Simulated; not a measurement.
# Si4Pu4, r2SCAN with spin-orbit coupling: a self-consistent calculation at fixed positions

Program: an electronic-structure code (development build), plane waves with its own PAW datasets. The cell matches entry 1537742 of the Crystallography Open Database, at 1.039 times its volume per atom.

## Input

Lengths are in Å, energies in eV and positions fractional. Keys for the starting density, mixing and convergence are left out.

```yaml
crystal:
  lattice:
    - [8.034309, 0.0, 0.0]
    - [0.0, 3.896129, 0.0]
    - [0.0, 0.0, 5.800137]
  atoms:
    - { symbol: Si, position: [0.028, 0.25, 0.611] }
    - { symbol: Si, position: [0.472, 0.75, 0.111] }
    - { symbol: Si, position: [0.528, 0.25, 0.889] }
    - { symbol: Si, position: [0.972, 0.75, 0.389] }
    - { symbol: Pu, position: [0.18, 0.25, 0.125] }
    - { symbol: Pu, position: [0.32, 0.75, 0.625] }
    - { symbol: Pu, position: [0.68, 0.25, 0.375] }
    - { symbol: Pu, position: [0.82, 0.75, 0.875] }
kpoints:
  mp_grid: { grid: [3, 5, 3], shift: [0.5, 0.0, 0.5] }
magnetization:
  noncollinear: true
  spin_orbit: true
scf:
  occupations: { method: fermi_dirac }
hamiltonian:
  pseudopotentials: { kind: paw_fr }
  xc: r2scan
basis:
  ecutwfc: 500
```

## Result

- Free energy: -62755.6139 eV per cell, -7844.4517 eV per atom (its zero depends on the PAW datasets)
- Energy extrapolated to zero smearing: -62755.1679 eV per cell
- Valence electrons: 80
- k-points at the start of the run: 12
- Spin: spinor wavefunctions, with every site's spin moment under 0.01 μB

Electrons near each atom are the smooth valence density's integral over a sphere (radii in Å: Si 1.40, Pu 1.40). The spheres may overlap, only waves up to 11 Å⁻¹ are summed, and the values aren't ionic charges.

| Atom | Electrons |
|---|---|
| Si 1 | 3.57 |
| Si 2 | 3.57 |
| Si 3 | 3.57 |
| Si 4 | 3.57 |
| Pu 5 | 13.13 |
| Pu 6 | 13.13 |
| Pu 7 | 13.13 |
| Pu 8 | 13.13 |

Long-wave Fourier components of the smooth valence density, as the integral over the cell of the density times exp(-iG·r), in electrons:

| h k l | d, Å | Re | Im |
|---|---|---|---|
| 1 0 1 | 4.703 | 6.23 | 0.00 |
| 1 0 -1 | 4.703 | 6.23 | 0.00 |
| 2 0 0 | 4.017 | -18.2 | 0.00 |
| 2 0 1 | 3.302 | -16.9 | 0.00 |
| 2 0 -1 | 3.302 | 16.9 | 0.00 |
| 0 1 1 | 3.234 | -19.3 | 0.00 |
| 0 1 -1 | 3.234 | 19.3 | 0.00 |
| 1 1 1 | 3.000 | -18.1 | 0.00 |
| 1 1 -1 | 3.000 | -18.1 | 0.00 |
| 1 -1 1 | 3.000 | 18.1 | 0.00 |
| 1 -1 -1 | 3.000 | 18.1 | 0.00 |
| 0 0 2 | 2.900 | 0.46 | 0.00 |
| 2 1 0 | 2.797 | -21.5 | 0.00 |
| 2 -1 0 | 2.797 | 21.5 | 0.00 |

A later search on this cell and these settings reached a lower state, so the state above isn't the ground state. An open f shell has many self-consistent states, and a run often ends in a higher one.
